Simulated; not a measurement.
# WSrSe2O8, BLYP with spin-orbit coupling: a self-consistent calculation at fixed positions

Program: an electronic-structure code (development build), plane waves with its own PAW datasets. The cell is a known structure type with other elements put in, at an estimated volume. It was generated, and needn't be a real material.

## Input

Lengths are in Å, energies in eV and positions fractional. Keys for the starting density, mixing and convergence are left out.

```yaml
crystal:
  lattice:
    - [4.274706, 2.817432, 0.0]
    - [4.274706, -2.817432, 0.0]
    - [0.317328, 0.0, -7.446838]
  atoms:
    - { symbol: W, position: [0.0, 0.0, 0.5] }
    - { symbol: Sr, position: [0.0, 0.0, 0.0] }
    - { symbol: Se, position: [0.3652, 0.3652, 0.77589] }
    - { symbol: Se, position: [0.6348, 0.6348, 0.22411] }
    - { symbol: O, position: [0.2362, 0.2362, 0.9565] }
    - { symbol: O, position: [0.7638, 0.7638, 0.0435] }
    - { symbol: O, position: [0.2862, 0.2862, 0.5754] }
    - { symbol: O, position: [0.7138, 0.7138, 0.4246] }
    - { symbol: O, position: [0.7285, 0.2359, 0.7952] }
    - { symbol: O, position: [0.7641, 0.2715, 0.2048] }
    - { symbol: O, position: [0.2715, 0.7641, 0.2048] }
    - { symbol: O, position: [0.2359, 0.7285, 0.7952] }
kpoints:
  mp_grid: { grid: [4, 4, 3], shift: [0.5, 0.5, 0.5] }
magnetization:
  noncollinear: true
  spin_orbit: true
scf:
  occupations: { method: gaussian, width: 0.0407 }
hamiltonian:
  pseudopotentials: { kind: paw_fr }
  xc: blyp
basis:
  ecutwfc: 420
```

## Result

- Free energy: -29490.4479 eV per cell, -2457.5373 eV per atom (its zero depends on the PAW datasets)
- Energy extrapolated to zero smearing: -29490.4479 eV per cell
- Valence electrons: 104
- k-points at the start of the run: 16
- Spin: spinor wavefunctions, with every site's spin moment under 0.01 μB

Electrons near each atom are the smooth valence density's integral over a sphere (radii in Å: W 1.40, Sr 1.40, Se 1.40, O 0.95). The spheres may overlap, only waves up to 11 Å⁻¹ are summed, and the values aren't ionic charges.

| Atom | Electrons |
|---|---|
| W 1 | 11.72 |
| Sr 2 | 9.06 |
| Se 3 | 17.40 |
| Se 4 | 17.40 |
| O 5 | 5.78 |
| O 6 | 5.78 |
| O 7 | 5.70 |
| O 8 | 5.70 |
| O 9 | 5.76 |
| O 10 | 5.76 |
| O 11 | 5.76 |
| O 12 | 5.76 |

Long-wave Fourier components of the smooth valence density, as its integral over the cell times exp(-iG·r), in electrons:

| h k l | d, Å | Re | Im |
|---|---|---|---|
| 0 0 1 | 7.447 | 8.38 | 0.00 |
| 0 1 0 | 4.704 | -1.89 | 0.00 |
| 1 0 0 | 4.704 | -1.89 | 0.00 |
| 1 1 0 | 4.271 | 13.8 | 0.00 |
| 0 1 1 | 4.019 | 22.5 | 0.00 |
| 1 0 1 | 4.019 | 22.5 | 0.00 |
| 0 1 -1 | 3.935 | -27.9 | 0.00 |
| 1 0 -1 | 3.935 | -27.9 | 0.00 |
| 1 1 1 | 3.775 | -28.5 | 0.00 |
| 0 0 2 | 3.723 | -9.89 | 0.00 |
| 1 1 -1 | 3.639 | 29.0 | 0.00 |
| 0 1 2 | 2.953 | 27.5 | 0.00 |
| 1 0 2 | 2.953 | 27.5 | 0.00 |
| 0 1 -2 | 2.887 | 21.7 | 0.00 |

A later search on this cell and these settings reached a state 33 meV per atom lower, so the state above isn't the ground state.
